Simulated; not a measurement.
# PbTiO2S, r2SCAN: a self-consistent calculation at fixed positions

Program: an electronic-structure code (development build), plane waves with its own PAW datasets. The cell is a crystal's, with a point defect. It was generated, and needn't be a real material.

## Input

Lengths are in Å, energies in eV and positions fractional. Keys for the starting density, mixing and convergence are left out.

```yaml
crystal:
  lattice:
    - [3.02557, 3.013154, 0.055192]
    - [3.002172, -2.990035, -0.017088]
    - [-0.027144, -0.050877, -4.098916]
  atoms:
    - { symbol: Pb, position: [0.479236, 0.464414, 0.005392] }
    - { symbol: Ti, position: [0.987416, 0.989696, 0.491844] }
    - { symbol: O, position: [0.014074, 0.991806, 0.029984] }
    - { symbol: S, position: [0.485237, 0.012848, 0.492904] }
    - { symbol: O, position: [0.012135, 0.509731, 0.533599] }
kpoints:
  mp_grid: { grid: [4, 4, 5], shift: [0.5, 0.5, 0.5] }
magnetization:
  spin_polarized: false
scf:
  occupations: { method: methfessel_paxton, width: 0.0157 }
  lower_state_search: "off"
hamiltonian:
  pseudopotentials: { kind: paw }
  xc: r2scan
basis:
  ecutwfc: 500
```

## Result

- Free energy: -16471.0986 eV per cell, -3294.2197 eV per atom (its zero depends on the PAW datasets)
- Energy extrapolated to zero smearing: -16471.0986 eV per cell
- Valence electrons: 44
- k-points at the start of the run: 40
- Spin: not polarised

Electrons near each atom are the smooth valence density's integral over a sphere (radii in Å: Pb 1.40, Ti 1.40, O 0.95, S 1.32). The spheres may overlap, only waves up to 11 Å⁻¹ are summed, and the values aren't ionic charges.

| Atom | Electrons |
|---|---|
| Pb 1 | 11.78 |
| Ti 2 | 11.68 |
| O 3 | 5.66 |
| S 4 | 5.80 |
| O 5 | 5.61 |

Long-wave Fourier components of the smooth valence density, as its integral over the cell times exp(-iG·r), in electrons:

| h k l | d, Å | Re | Im |
|---|---|---|---|
| 1 0 0 | 4.269 | 5.69 | -1.79 |
| 0 1 0 | 4.237 | 3.37 | -1.29 |
| 0 0 1 | 4.098 | -3.10 | -0.85 |
| 1 1 0 | 3.014 | 11.4 | 4.05 |
| 1 -1 0 | 3.001 | 11.8 | -1.63 |
| 1 0 -1 | 2.996 | -11.8 | -1.41 |
| 0 1 1 | 2.958 | -8.14 | -3.94 |
| 0 1 -1 | 2.933 | -7.93 | 0.15 |
| 1 0 1 | 2.918 | -11.6 | -1.23 |
| 1 -1 -1 | 2.450 | 9.24 | 1.09 |
| 1 1 -1 | 2.443 | 8.83 | 2.47 |
| 1 1 1 | 2.413 | 8.62 | -1.44 |
| 1 -1 1 | 2.393 | 8.63 | -2.81 |
| 2 0 0 | 2.134 | 17.3 | 1.13 |

This state isn't known to be the ground state.
